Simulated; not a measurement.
# Ag2, ωPBEh: a self-consistent calculation at fixed positions

Program: an electronic-structure code (development build), plane waves with its own PAW datasets. The cell is a known structure type with other elements put in, at an estimated volume. It was generated, and needn't be a real material.

## Input

Lengths are in Å, energies in eV and positions fractional. Keys for the starting density, mixing and convergence are left out.

```yaml
crystal:
  lattice:
    - [3.026846, 0.0, 0.0]
    - [-1.513423, 2.62133, 0.0]
    - [0.0, 0.0, 4.82288]
  atoms:
    - { symbol: Ag, position: [0.33333, 0.66667, 0.25] }
    - { symbol: Ag, position: [0.66666, 0.33333, 0.75] }
kpoints:
  mp_grid: { grid: [4, 4, 2], shift: [0, 0, 0] }
magnetization:
  spin_polarized: false
scf:
  occupations: { method: methfessel_paxton, width: 0.1053 }
hamiltonian:
  pseudopotentials: { kind: paw }
  xc: wpbeh
basis:
  ecutwfc: 420
```

## Result

The hybrid ran on the mesh above. Its free energy and density were then corrected to a 7×7×4 mesh, by adding the change that a PBE run showed between the two meshes.

- Free energy: -15182.5225 eV per cell, -7591.2612 eV per atom (its zero depends on the PAW datasets)
- Valence electrons: 38
- k-points at the start of the run: 8
- Spin: not polarised

Electrons near each atom are the smooth valence density's integral over a sphere (radii in Å: Ag 1.40). The spheres may overlap, only waves up to 11 Å⁻¹ are summed, and the values aren't ionic charges.

| Atom | Electrons |
|---|---|
| Ag 1 | 18.00 |
| Ag 2 | 18.00 |

Long-wave Fourier components of the smooth valence density, as its integral over the cell times exp(-iG·r), in electrons:

| h k l | d, Å | Re | Im |
|---|---|---|---|
| 0 1 0 | 2.621 | -11.3 | 0.00 |
| 1 0 0 | 2.621 | -11.3 | 0.00 |
| 1 -1 0 | 2.621 | -11.3 | 0.00 |
| 0 0 2 | 2.411 | -20.9 | 0.00 |
| 0 1 1 | 2.303 | 17.3 | 0.00 |
| 0 1 -1 | 2.303 | -17.3 | 0.00 |
| 1 0 1 | 2.303 | -17.3 | 0.00 |
| 1 0 -1 | 2.303 | 17.3 | 0.00 |
| 1 -1 1 | 2.303 | 17.3 | 0.00 |
| 1 -1 -1 | 2.303 | -17.3 | 0.00 |
| 0 1 2 | 1.775 | 7.03 | 0.00 |
| 0 1 -2 | 1.775 | 7.03 | 0.00 |
| 1 0 2 | 1.775 | 7.03 | 0.00 |
| 1 0 -2 | 1.775 | 7.03 | 0.00 |

This state isn't known to be the ground state.
